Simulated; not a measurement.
# CoCNa2O2, PBE0: a self-consistent calculation at fixed positions

Program: an electronic-structure code (development build), plane waves with its own PAW datasets. The cell is a known structure type with other elements put in, at an estimated volume. It was generated, and needn't be a real material.

## Input

Lengths are in Å, energies in eV and positions fractional. Keys for the starting density, mixing and convergence are left out.

```yaml
crystal:
  lattice:
    - [0.0, 3.82050015, 0.0]
    - [3.82050015, 0.0, 0.0]
    - [1.91025057, 1.91025057, -4.80807405]
  atoms:
    - { symbol: Co, position: [0.0, 0.0, 0.0], spin: 3.0 }
    - { symbol: C, position: [0.581, 0.581, 0.838], spin: 0.0 }
    - { symbol: Na, position: [0.266, 0.766, 0.468], spin: 0.0 }
    - { symbol: Na, position: [0.766, 0.266, 0.468], spin: 0.0 }
    - { symbol: O, position: [0.833, 0.833, 0.334], spin: 0.0 }
    - { symbol: O, position: [0.159, 0.159, 0.682], spin: 0.0 }
kpoints:
  mp_grid: { grid: [2, 2, 1], shift: [0, 0, 0] }
magnetization:
  spin_polarized: true
scf:
  occupations: { method: cold, width: 0.0673 }
hamiltonian:
  pseudopotentials: { kind: paw }
  xc: pbe0
basis:
  ecutwfc: 420
```

## Result

The hybrid ran on the mesh above. Its free energy and density were then corrected to a 5×5×4 mesh, by adding the change that a PBE run showed between the two meshes.

- Free energy: -9476.3491 eV per cell, -1579.3915 eV per atom (its zero depends on the PAW datasets)
- Valence electrons: 51
- k-points at the start of the run: 3
- Spin: collinear
- Total spin moment of the cell: about 1.0 μB

Electrons near each atom are the smooth valence density's integral over a sphere (radii in Å: Co 1.39, C 1.06, Na 1.40, O 0.95). The spheres may overlap, only waves up to 11 Å⁻¹ are summed, and the values aren't ionic charges. The spin moments are the program's own, from other spheres that don't overlap.

| Atom | Electrons | Spin moment, μB |
|---|---|---|
| Co 1 | 18.60 | 2.25 |
| C 2 | 3.15 | -1.57 |
| Na 3 | 9.06 | 0.00 |
| Na 4 | 9.06 | 0.00 |
| O 5 | 5.96 | 0.11 |
| O 6 | 5.98 | 0.17 |

Long-wave Fourier components of the smooth valence density, as its integral over the cell times exp(-iG·r), in electrons:

| h k l | d, Å | Re | Im |
|---|---|---|---|
| 0 0 1 | 4.808 | -3.91 | -0.08 |
| 0 1 0 | 3.550 | 16.2 | 1.47 |
| 0 1 1 | 3.550 | 16.2 | -1.47 |
| 1 0 0 | 3.550 | 16.2 | 1.47 |
| 1 0 1 | 3.550 | 16.2 | -1.47 |
| 1 1 1 | 2.701 | 9.28 | 0.00 |
| 1 -1 0 | 2.701 | 9.35 | 0.00 |
| 0 1 -1 | 2.456 | 3.14 | 1.10 |
| 1 0 -1 | 2.456 | 3.14 | 1.10 |
| 0 1 2 | 2.456 | 3.13 | -1.09 |
| 1 0 2 | 2.456 | 3.13 | -1.09 |
| 0 0 2 | 2.404 | 16.9 | 6.66 |
| 1 1 0 | 2.355 | 19.7 | -3.82 |
| 1 1 2 | 2.355 | 19.7 | 3.82 |

This state isn't known to be the ground state. A hybrid can settle in a wrong state on a partly filled d or f shell, so these values are doubtful.
